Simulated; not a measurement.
# Te4Th2I4, r2SCAN with spin-orbit coupling: a self-consistent calculation at fixed positions

Program: an electronic-structure code (development build), plane waves with its own PAW datasets. The cell matches entry 1526370 of the Crystallography Open Database, at 0.979 times its volume per atom.

## Input

Lengths are in Å, energies in eV and positions fractional. Keys for the starting density, mixing and convergence are left out.

```yaml
crystal:
  lattice:
    - [7.58818, 0.0, 0.0]
    - [3.79409, -7.117518, 0.0]
    - [2.783329, 0.0, -7.149938]
  atoms:
    - { symbol: Te, position: [0.1343, 0.0, 0.6549] }
    - { symbol: Te, position: [0.8657, 0.0, 0.3451] }
    - { symbol: Th, position: [0.1415, 0.717, 0.0] }
    - { symbol: Th, position: [0.8585, 0.283, 0.0] }
    - { symbol: Te, position: [0.6537, 0.0, 0.125] }
    - { symbol: Te, position: [0.3463, 0.0, 0.875] }
    - { symbol: I, position: [0.4366, 0.5846, 0.2549] }
    - { symbol: I, position: [0.9788, 0.5846, 0.7451] }
    - { symbol: I, position: [0.5634, 0.4154, 0.7451] }
    - { symbol: I, position: [0.0212, 0.4154, 0.2549] }
kpoints:
  mp_grid: { grid: [3, 3, 3], shift: [0.0, 0.5, 0.0] }
magnetization:
  noncollinear: true
  spin_orbit: true
scf:
  occupations: { method: fermi_dirac }
hamiltonian:
  pseudopotentials: { kind: paw_fr }
  xc: r2scan
total_charge: 1
basis:
  ecutwfc: 500
```

## Result

- Free energy: -84443.5751 eV per cell, -8444.3575 eV per atom (its zero depends on the PAW datasets)
- Energy extrapolated to zero smearing: -84443.5016 eV per cell
- Valence electrons: 155
- k-points at the start of the run: 27 (the crystal's symmetry wasn't imposed)
- Spin: spinor wavefunctions, with every site's spin moment under 0.01 μB

Electrons near each atom are the smooth valence density's integral over a sphere (radii in Å: Te 1.40, Th 1.40, I 1.40). The spheres may overlap, only waves up to 11 Å⁻¹ are summed, and the values aren't ionic charges.

| Atom | Electrons |
|---|---|
| Te 1 | 14.09 |
| Te 2 | 14.09 |
| Th 3 | 8.42 |
| Th 4 | 8.42 |
| Te 5 | 14.09 |
| Te 6 | 14.09 |
| I 7 | 15.12 |
| I 8 | 15.12 |
| I 9 | 15.12 |
| I 10 | 15.12 |

Long-wave Fourier components of the smooth valence density, as its integral over the cell times exp(-iG·r), in electrons:

| h k l | d, Å | Re | Im |
|---|---|---|---|
| 0 0 1 | 7.150 | 21.1 | 0.00 |
| 0 1 0 | 7.117 | 0.50 | 0.00 |
| 1 0 0 | 6.333 | 15.9 | 0.00 |
| 1 1 0 | 6.333 | 15.9 | 0.00 |
| 1 0 1 | 5.760 | 6.93 | 0.00 |
| 1 1 1 | 5.760 | 6.93 | 0.00 |
| 0 1 1 | 5.044 | 2.20 | 0.00 |
| 0 1 -1 | 5.044 | 2.20 | 0.00 |
| 1 0 -1 | 4.122 | -25.2 | 0.00 |
| 1 1 -1 | 4.122 | -25.2 | 0.00 |
| 1 2 0 | 3.940 | -12.6 | 0.00 |
| 1 -1 0 | 3.940 | -12.6 | 0.00 |
| 1 2 1 | 3.790 | 34.0 | 0.00 |
| 1 -1 1 | 3.790 | 34.0 | 0.00 |

This state isn't known to be the ground state.
